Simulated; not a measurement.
# Pt3O4, r2SCAN: a self-consistent calculation at fixed positions

Program: an electronic-structure code (development build), plane waves with its own PAW datasets. The cell is a crystal's, with a point defect. It was generated, and needn't be a real material.

## Input

Lengths are in Å, energies in eV and positions fractional. Keys for the starting density, mixing and convergence are left out.

```yaml
crystal:
  lattice:
    - [-3.076612, 3.211611, 3.209169]
    - [3.012415, -2.988232, 2.921593]
    - [3.056087, 2.967707, -2.98579]
  atoms:
    - { symbol: Pt, position: [0.502752, 0.515568, 0.526214] }
    - { symbol: O, position: [0.015993, 0.014038, 0.522302] }
    - { symbol: O, position: [0.491481, 0.997508, 0.980365] }
    - { symbol: O, position: [0.013791, 0.489189, 0.997669] }
    - { symbol: Pt, position: [0.015073, 0.493948, 0.525436] }
    - { symbol: O, position: [0.51492, 0.989728, 0.508907] }
    - { symbol: Pt, position: [0.523908, 0.535697, 0.029203] }
kpoints:
  mp_grid: { grid: [4, 4, 4], shift: [0.5, 0.5, 0.5] }
magnetization:
  spin_polarized: false
scf:
  occupations: { method: fermi_dirac }
  lower_state_search: "off"
hamiltonian:
  pseudopotentials: { kind: paw }
  xc: r2scan
basis:
  ecutwfc: 500
```

## Result

- Free energy: -39862.4668 eV per cell, -5694.6381 eV per atom (its zero depends on the PAW datasets)
- Energy extrapolated to zero smearing: -39862.2655 eV per cell
- Valence electrons: 78
- k-points at the start of the run: 32
- Spin: not polarised

Electrons near each atom are the smooth valence density's integral over a sphere (radii in Å: Pt 1.40, O 0.95). The spheres may overlap, only waves up to 11 Å⁻¹ are summed, and the values aren't ionic charges.

| Atom | Electrons |
|---|---|
| Pt 1 | 16.65 |
| O 2 | 5.24 |
| O 3 | 5.23 |
| O 4 | 5.21 |
| Pt 5 | 16.40 |
| O 6 | 5.18 |
| Pt 7 | 16.47 |

Long-wave Fourier components of the smooth valence density, as the integral over the cell of the density times exp(-iG·r), in electrons:

| h k l | d, Å | Re | Im |
|---|---|---|---|
| 1 0 0 | 4.510 | -13.9 | 0.21 |
| 1 0 -1 | 4.353 | -13.8 | 0.14 |
| 1 -1 0 | 4.337 | 3.75 | 5.30 |
| 0 0 1 | 4.313 | -13.5 | 3.67 |
| 0 1 0 | 4.264 | -30.2 | 3.46 |
| 0 1 -1 | 4.194 | 3.14 | 2.43 |
| 1 -1 1 | 3.083 | 1.61 | -3.81 |
| 1 1 -1 | 3.059 | 1.91 | -0.80 |
| 1 -1 -1 | 3.034 | 2.19 | 0.48 |
| 2 -1 0 | 2.585 | -19.8 | 2.08 |
| 2 0 -1 | 2.581 | -9.06 | -2.07 |
| 1 0 1 | 2.556 | -8.43 | 3.06 |
| 2 -1 -1 | 2.540 | 1.38 | 1.96 |
| 1 1 0 | 2.538 | 0.99 | -4.65 |

This state isn't known to be the ground state.
